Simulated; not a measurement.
# Cs2Pr2Zn2P6, a composed functional: a self-consistent calculation at fixed positions

Program: an electronic-structure code (development build), plane waves with its own PAW datasets. The cell is a known structure type with other elements put in, then strained and with its atoms displaced. It was generated, and needn't be a real material.

## Input

Lengths are in Å, energies in eV and positions fractional. Keys for the starting density, mixing and convergence are left out.

```yaml
crystal:
  lattice:
    - [4.067812, -0.00484, 0.009509]
    - [2.04288, -7.575827, -0.020352]
    - [-0.025266, -0.035983, -10.794312]
  atoms:
    - { symbol: Cs, position: [0.802311, 0.453454, 0.711106] }
    - { symbol: Cs, position: [0.292273, 0.457931, 0.238869] }
    - { symbol: Pr, position: [0.036952, 0.994109, 0.975007] }
    - { symbol: Pr, position: [0.014991, 0.010039, 0.507111] }
    - { symbol: Zn, position: [0.440247, 0.073385, 0.732705] }
    - { symbol: Zn, position: [0.479401, 0.916456, 0.261825] }
    - { symbol: P, position: [0.370724, 0.280494, 0.945143] }
    - { symbol: P, position: [0.69704, 0.713165, 0.419282] }
    - { symbol: P, position: [0.574408, 0.756972, 0.044365] }
    - { symbol: P, position: [0.438451, 0.208404, 0.563834] }
    - { symbol: P, position: [0.089523, 0.864407, 0.734623] }
    - { symbol: P, position: [0.922509, 0.156419, 0.246837] }
kpoints:
  mp_grid: { grid: [5, 3, 2], shift: [0.5, 0.0, 0.5] }
magnetization:
  spin_polarized: false
scf:
  occupations: { method: fermi_dirac }
  lower_state_search: standard
hamiltonian:
  pseudopotentials: { kind: paw }
  xc: { exchange: r2scan, correlation: pbesol }
basis:
  ecutwfc: 500
```

## Result

- Free energy: -36542.4785 eV per cell, -3045.2065 eV per atom (its zero depends on the PAW datasets)
- Energy extrapolated to zero smearing: -36542.2428 eV per cell
- Valence electrons: 98
- k-points at the start of the run: 15
- Spin: not polarised

Electrons near each atom are the smooth valence density's integral over a sphere (radii in Å: Cs 1.40, Pr 1.40, Zn 1.40, P 1.39). The spheres may overlap, only waves up to 11 Å⁻¹ are summed, and the values aren't ionic charges.

| Atom | Electrons |
|---|---|
| Cs 1 | 6.73 |
| Cs 2 | 6.75 |
| Pr 3 | 10.39 |
| Pr 4 | 10.49 |
| Zn 5 | 11.55 |
| Zn 6 | 11.20 |
| P 7 | 4.18 |
| P 8 | 4.25 |
| P 9 | 4.34 |
| P 10 | 4.91 |
| P 11 | 4.49 |
| P 12 | 4.29 |

Long-wave Fourier components of the smooth valence density, as its integral over the cell times exp(-iG·r), in electrons:

| h k l | d, Å | Re | Im |
|---|---|---|---|
| 0 0 1 | 10.794 | -3.50 | 1.98 |
| 0 1 0 | 7.573 | 32.4 | -3.94 |
| 0 1 1 | 6.219 | 8.09 | 5.05 |
| 0 1 -1 | 6.180 | -11.5 | -2.11 |
| 0 0 2 | 5.397 | -10.2 | -2.36 |
| 0 1 2 | 4.409 | 0.84 | 3.84 |
| 0 1 -2 | 4.381 | 7.91 | -0.15 |
| 1 1 0 | 3.931 | -4.28 | -7.60 |
| 1 0 0 | 3.926 | -6.37 | -6.72 |
| 0 2 0 | 3.787 | 21.0 | 3.68 |
| 1 0 -1 | 3.697 | 0.24 | -7.38 |
| 1 1 -1 | 3.697 | 4.70 | 0.41 |
| 1 1 1 | 3.690 | -0.64 | 0.18 |
| 1 0 1 | 3.682 | -0.44 | 0.30 |

This state isn't known to be the ground state.
